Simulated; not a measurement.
# Te2Ni2Lu7, PBE: a self-consistent calculation at fixed positions

Program: an electronic-structure code (development build), plane waves with its own PAW datasets. The cell matches entry 4344165 of the Crystallography Open Database, at 0.989 times its volume per atom.

## Input

Lengths are in Å, energies in eV and positions fractional. Keys for the starting density, mixing and convergence are left out.

```yaml
crystal:
  lattice:
    - [-1.901656, 7.516146, 4.671559]
    - [3.803311, 0.0, 0.0]
    - [1.901656, 7.516146, -4.671559]
  atoms:
    - { symbol: Te, position: [0.3389, 0.3389, 0.6611] }
    - { symbol: Ni, position: [0.3048, 0.0684, 0.168] }
    - { symbol: Ni, position: [0.832, 0.0684, 0.6952] }
    - { symbol: Te, position: [0.7335, 0.2335, 0.2665] }
    - { symbol: Lu, position: [0.0855, 0.7312, 0.6231] }
    - { symbol: Lu, position: [0.3769, 0.7312, 0.9145] }
    - { symbol: Lu, position: [0.0, 0.0, 0.0] }
    - { symbol: Lu, position: [0.716, 0.5823, 0.5514] }
    - { symbol: Lu, position: [0.4486, 0.5823, 0.284] }
    - { symbol: Lu, position: [0.6907, 0.376, 0.9387] }
    - { symbol: Lu, position: [0.0613, 0.376, 0.3093] }
kpoints:
  mp_grid: { grid: [3, 5, 3], shift: [0.0, 0.0, 0.0] }
magnetization:
  spin_polarized: false
scf:
  occupations: { method: fermi_dirac }
  lower_state_search: "off"
hamiltonian:
  pseudopotentials: { kind: paw }
  xc: pbe
basis:
  ecutwfc: 420
```

## Result

- Free energy: -128773.5112 eV per cell, -11706.6828 eV per atom (its zero depends on the PAW datasets)
- Energy extrapolated to zero smearing: -128773.3696 eV per cell
- Valence electrons: 243
- k-points at the start of the run: 16
- Spin: not polarised

Electrons near each atom are the smooth valence density's integral over a sphere (radii in Å: Te 1.40, Ni 1.38, Lu 1.40). The spheres may overlap, only waves up to 11 Å⁻¹ are summed, and the values aren't ionic charges.

| Atom | Electrons |
|---|---|
| Te 1 | 14.34 |
| Ni 2 | 17.68 |
| Ni 3 | 17.68 |
| Te 4 | 14.30 |
| Lu 5 | 22.86 |
| Lu 6 | 22.86 |
| Lu 7 | 22.80 |
| Lu 8 | 22.92 |
| Lu 9 | 22.92 |
| Lu 10 | 22.93 |
| Lu 11 | 22.93 |

Long-wave Fourier components of the smooth valence density, as its integral over the cell times exp(-iG·r), in electrons:

| h k l | d, Å | Re | Im |
|---|---|---|---|
| 0 0 1 | 7.935 | 6.21 | -1.02 |
| 1 0 0 | 7.935 | 6.21 | 1.02 |
| 1 0 1 | 7.516 | -30.7 | 0.00 |
| 1 0 -1 | 4.672 | 5.29 | -19.5 |
| 1 0 2 | 4.416 | 2.59 | 0.91 |
| 2 0 1 | 4.416 | 2.59 | -0.91 |
| 0 0 2 | 3.968 | -8.94 | -9.77 |
| 2 0 0 | 3.968 | -8.94 | 9.77 |
| 2 0 2 | 3.758 | -3.26 | 0.00 |
| 0 1 1 | 3.687 | 8.67 | 0.00 |
| 1 -1 0 | 3.687 | 8.67 | 0.00 |
| 1 -1 -1 | 3.523 | -22.7 | -2.51 |
| 0 1 0 | 3.523 | -22.7 | -2.51 |
| 0 1 2 | 3.190 | 10.1 | 0.53 |

This state isn't known to be the ground state.
